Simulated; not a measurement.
# Co2TaGa, PBE: a self-consistent calculation at fixed positions

Program: an electronic-structure code (development build), plane waves with its own PAW datasets. The cell is strained, with displaced atoms. It was generated, and needn't be a real material.

## Input

Lengths are in Å, energies in eV and positions fractional. Keys for the starting density, mixing and convergence are left out.

```yaml
crystal:
  lattice:
    - [0.008066, 2.915412, 2.939107]
    - [3.007274, -0.00335, 2.950524]
    - [2.992841, 2.912395, 0.011083]
  atoms:
    - { symbol: Co, position: [0.244469, 0.196901, 0.233201] }
    - { symbol: Co, position: [0.828504, 0.749156, 0.792008] }
    - { symbol: Ta, position: [0.563889, 0.401182, 0.517194] }
    - { symbol: Ga, position: [0.994872, 0.057068, 0.974421] }
kpoints:
  mp_grid: { grid: [5, 5, 5], shift: [0.5, 0.0, 0.5] }
magnetization:
  spin_polarized: false
scf:
  occupations: { method: fermi_dirac }
  lower_state_search: "off"
hamiltonian:
  pseudopotentials: { kind: paw }
  xc: pbe
basis:
  ecutwfc: 420
```

## Result

- Free energy: -23967.1193 eV per cell, -5991.7798 eV per atom (its zero depends on the PAW datasets)
- Energy extrapolated to zero smearing: -23967.0602 eV per cell
- Valence electrons: 60
- k-points at the start of the run: 63
- Spin: not polarised

Electrons near each atom are the smooth valence density's integral over a sphere (radii in Å: Co 1.39, Ta 1.40, Ga 1.40). The spheres may overlap, only waves up to 11 Å⁻¹ are summed, and the values aren't ionic charges.

| Atom | Electrons |
|---|---|
| Co 1 | 17.39 |
| Co 2 | 17.40 |
| Ta 3 | 11.65 |
| Ga 4 | 12.77 |

Long-wave Fourier components of the smooth valence density, as the integral over the cell of the density times exp(-iG·r), in electrons:

| h k l | d, Å | Re | Im |
|---|---|---|---|
| 0 1 0 | 3.417 | 7.35 | -7.10 |
| 1 1 1 | 3.412 | -13.3 | -0.30 |
| 1 0 0 | 3.400 | 9.66 | 1.66 |
| 0 0 1 | 3.395 | 7.06 | 1.98 |
| 0 1 1 | 2.996 | -9.04 | -0.67 |
| 1 1 0 | 2.939 | -7.94 | -0.11 |
| 1 0 1 | 2.916 | -7.07 | 5.41 |
| 1 2 1 | 2.106 | 23.3 | -0.59 |
| 1 -1 0 | 2.092 | 26.7 | -8.05 |
| 1 0 -1 | 2.090 | 30.2 | -4.93 |
| 1 1 2 | 2.087 | 24.4 | -3.01 |
| 0 1 -1 | 2.070 | 27.9 | 3.71 |
| 2 1 1 | 2.070 | 22.3 | -6.52 |
| 0 2 1 | 1.804 | -4.03 | -8.02 |

This state isn't known to be the ground state. Spin polarisation was switched off, and a magnetic state may lie much lower.
